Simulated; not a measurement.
# K2OsBr6, r2SCAN: a self-consistent calculation at fixed positions

Program: an electronic-structure code (development build), plane waves with its own PAW datasets. The cell is strained, with displaced atoms. It was generated, and needn't be a real material.

## Input

Lengths are in Å, energies in eV and positions fractional. Keys for the starting density, mixing and convergence are left out.

```yaml
crystal:
  lattice:
    - [-0.21297, 4.992303, 5.124366]
    - [5.050454, 0.121401, 4.789995]
    - [5.221783, 4.829261, -0.049928]
  atoms:
    - { symbol: K, position: [0.243907, 0.208975, 0.239762] }
    - { symbol: K, position: [0.765112, 0.766767, 0.74086] }
    - { symbol: Os, position: [0.005158, 0.004246, 0.982964] }
    - { symbol: Br, position: [0.734537, 0.250225, 0.298004] }
    - { symbol: Br, position: [0.266963, 0.7428, 0.233511] }
    - { symbol: Br, position: [0.237905, 0.746168, 0.745234] }
    - { symbol: Br, position: [0.749255, 0.260148, 0.748196] }
    - { symbol: Br, position: [0.235064, 0.244438, 0.760745] }
    - { symbol: Br, position: [0.77943, 0.744804, 0.236801] }
kpoints:
  mp_grid: { grid: [3, 3, 3], shift: [0.0, 0.0, 0.5] }
magnetization:
  spin_polarized: false
scf:
  occupations: { method: fermi_dirac, width: 0.0195 }
  lower_state_search: "off"
hamiltonian:
  pseudopotentials: { kind: paw }
  xc: r2scan
basis:
  ecutwfc: 500
```

## Result

- Free energy: -31247.6099 eV per cell, -3471.9567 eV per atom (its zero depends on the PAW datasets)
- Energy extrapolated to zero smearing: -31247.5992 eV per cell
- Valence electrons: 76
- k-points at the start of the run: 14
- Spin: not polarised

Electrons near each atom are the smooth valence density's integral over a sphere (radii in Å: K 1.40, Os 1.40, Br 1.40). The spheres may overlap, only waves up to 11 Å⁻¹ are summed, and the values aren't ionic charges.

| Atom | Electrons |
|---|---|
| K 1 | 7.81 |
| K 2 | 7.81 |
| Os 3 | 14.80 |
| Br 4 | 6.05 |
| Br 5 | 6.15 |
| Br 6 | 6.09 |
| Br 7 | 6.20 |
| Br 8 | 6.24 |
| Br 9 | 6.19 |

Long-wave Fourier components of the smooth valence density, as the integral over the cell of the density times exp(-iG·r), in electrons:

| h k l | d, Å | Re | Im |
|---|---|---|---|
| 1 0 0 | 6.064 | 15.5 | -0.48 |
| 0 0 1 | 5.795 | 12.9 | 1.61 |
| 1 1 1 | 5.747 | 9.13 | 0.24 |
| 0 1 0 | 5.550 | 15.2 | -0.14 |
| 0 1 1 | 5.231 | 9.66 | 1.38 |
| 1 1 0 | 4.966 | 9.50 | -0.88 |
| 1 0 1 | 4.844 | 8.67 | -0.44 |
| 1 0 -1 | 3.744 | 14.9 | -4.78 |
| 2 1 1 | 3.571 | 13.8 | 2.18 |
| 1 -1 0 | 3.563 | 14.2 | -2.09 |
| 1 1 2 | 3.545 | 14.2 | 4.39 |
| 1 2 1 | 3.474 | 13.0 | 2.00 |
| 0 1 -1 | 3.372 | 13.6 | 0.10 |
| 1 -1 -1 | 3.207 | 12.4 | -1.12 |

This state isn't known to be the ground state.
